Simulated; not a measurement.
# Na2Ag2Cl6, PBE: a self-consistent calculation at fixed positions

Program: an electronic-structure code (development build), plane waves with its own PAW datasets. The cell is a known structure type with other elements put in, then strained and with its atoms displaced. It was generated, and needn't be a real material.

## Input

Lengths are in Å, energies in eV and positions fractional. Keys for the starting density, mixing and convergence are left out.

```yaml
crystal:
  lattice:
    - [6.666792, -0.166368, 0.063651]
    - [-3.477475, 5.85917, -0.079917]
    - [-3.32146, 1.956199, 6.270891]
  atoms:
    - { symbol: Na, position: [0.154189, 0.852565, 0.421834] }
    - { symbol: Na, position: [0.857024, 0.144765, 0.554121] }
    - { symbol: Ag, position: [0.333132, 0.667505, 0.024755] }
    - { symbol: Ag, position: [0.668402, 0.362762, 0.98469] }
    - { symbol: Cl, position: [0.468839, 0.919521, 0.2386] }
    - { symbol: Cl, position: [0.051615, 0.300986, 0.226992] }
    - { symbol: Cl, position: [0.716379, 0.551378, 0.246339] }
    - { symbol: Cl, position: [0.563992, 0.075868, 0.774228] }
    - { symbol: Cl, position: [0.914474, 0.703076, 0.7647] }
    - { symbol: Cl, position: [0.297907, 0.479208, 0.774407] }
kpoints:
  mp_grid: { grid: [4, 3, 3], shift: [0.0, 0.0, 0.0] }
magnetization:
  spin_polarized: false
scf:
  occupations: { method: gaussian, width: 0.1722 }
  lower_state_search: "off"
hamiltonian:
  pseudopotentials: { kind: paw }
  xc: pbe
basis:
  ecutwfc: 420
```

## Result

- Free energy: -24639.4066 eV per cell, -2463.9407 eV per atom (its zero depends on the PAW datasets)
- Energy extrapolated to zero smearing: -24639.3338 eV per cell
- Valence electrons: 98
- k-points at the start of the run: 19
- Spin: not polarised

Electrons near each atom are the smooth valence density's integral over a sphere (radii in Å: Na 1.40, Ag 1.40, Cl 1.28). The spheres may overlap, only waves up to 11 Å⁻¹ are summed, and the values aren't ionic charges.

| Atom | Electrons |
|---|---|
| Na 1 | 8.21 |
| Na 2 | 8.22 |
| Ag 3 | 17.99 |
| Ag 4 | 17.99 |
| Cl 5 | 6.22 |
| Cl 6 | 6.22 |
| Cl 7 | 6.20 |
| Cl 8 | 6.17 |
| Cl 9 | 6.23 |
| Cl 10 | 6.18 |

Long-wave Fourier components of the smooth valence density, as its integral over the cell times exp(-iG·r), in electrons:

| h k l | d, Å | Re | Im |
|---|---|---|---|
| 0 0 1 | 6.317 | 22.8 | -2.19 |
| 1 -1 -1 | 5.591 | -11.5 | -2.84 |
| 0 1 0 | 5.545 | -13.9 | 3.19 |
| 1 0 0 | 5.424 | -10.3 | 2.19 |
| 1 -1 0 | 5.062 | -22.2 | 0.61 |
| 0 1 1 | 4.894 | -21.4 | 1.07 |
| 1 0 -1 | 4.835 | -18.5 | 0.18 |
| 0 1 -1 | 3.691 | -29.5 | 1.62 |
| 1 -1 -2 | 3.650 | -27.9 | -1.17 |
| 1 0 1 | 3.644 | -27.1 | -0.70 |
| 1 -2 -1 | 3.405 | 28.5 | 3.20 |
| 2 -1 -1 | 3.330 | 29.3 | -0.64 |
| 1 1 0 | 3.262 | 29.4 | -3.05 |
| 1 -1 1 | 3.224 | -8.22 | 0.54 |

This state isn't known to be the ground state.
